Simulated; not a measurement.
# Co2TlZn, HSE06: a self-consistent calculation at fixed positions

Program: an electronic-structure code (development build), plane waves with its own PAW datasets. The cell is a known structure type with other elements put in, then strained and with its atoms displaced. It was generated, and needn't be a real material.

## Input

Lengths are in Å, energies in eV and positions fractional. Keys for the starting density, mixing and convergence are left out.

```yaml
crystal:
  lattice:
    - [-0.080401, 3.215561, 3.238149]
    - [3.096399, -0.051826, 3.209574]
    - [3.109703, 3.200291, -0.06513]
  atoms:
    - { symbol: Co, position: [0.245397, 0.184505, 0.289316] }
    - { symbol: Co, position: [0.780715, 0.774486, 0.689739] }
    - { symbol: Tl, position: [0.98611, 0.999539, 0.009591] }
    - { symbol: Zn, position: [0.505344, 0.450268, 0.594086] }
kpoints:
  mp_grid: { grid: [3, 3, 3], shift: [0, 0, 0] }
magnetization:
  spin_polarized: false
scf:
  occupations: { method: fermi_dirac }
hamiltonian:
  pseudopotentials: { kind: paw }
  xc: hse06
basis:
  ecutwfc: 420
```

## Result

The hybrid ran on the mesh above. Its free energy and density were then corrected to a 5×5×5 mesh, by adding the change that a PBE run showed between the two meshes.

- Free energy: -25010.9975 eV per cell, -6252.7494 eV per atom (its zero depends on the PAW datasets)
- Valence electrons: 59
- k-points at the start of the run: 14
- Spin: not polarised

Electrons near each atom are the smooth valence density's integral over a sphere (radii in Å: Co 1.39, Tl 1.40, Zn 1.40). The spheres may overlap, only waves up to 11 Å⁻¹ are summed, and the values aren't ionic charges.

| Atom | Electrons |
|---|---|
| Co 1 | 16.38 |
| Co 2 | 16.45 |
| Tl 3 | 11.42 |
| Zn 4 | 11.15 |

Long-wave Fourier components of the smooth valence density, as its integral over the cell times exp(-iG·r), in electrons:

| h k l | d, Å | Re | Im |
|---|---|---|---|
| 1 0 0 | 3.755 | 2.17 | 0.80 |
| 0 0 1 | 3.730 | -7.96 | 4.15 |
| 0 1 0 | 3.709 | 7.26 | -1.83 |
| 1 1 1 | 3.630 | -2.78 | 2.83 |
| 1 1 0 | 3.255 | -8.31 | 1.98 |
| 1 0 1 | 3.233 | -11.1 | -4.56 |
| 0 1 1 | 3.142 | -9.83 | -7.83 |
| 0 1 -1 | 2.308 | 27.0 | 7.03 |
| 1 0 -1 | 2.295 | 30.1 | 1.61 |
| 2 1 1 | 2.281 | 32.3 | -1.20 |
| 1 -1 0 | 2.277 | 31.9 | -6.38 |
| 1 1 2 | 2.230 | 29.0 | -2.01 |
| 1 2 1 | 2.228 | 30.6 | 4.83 |
| 1 1 -1 | 1.974 | 12.0 | -4.54 |

This state isn't known to be the ground state.
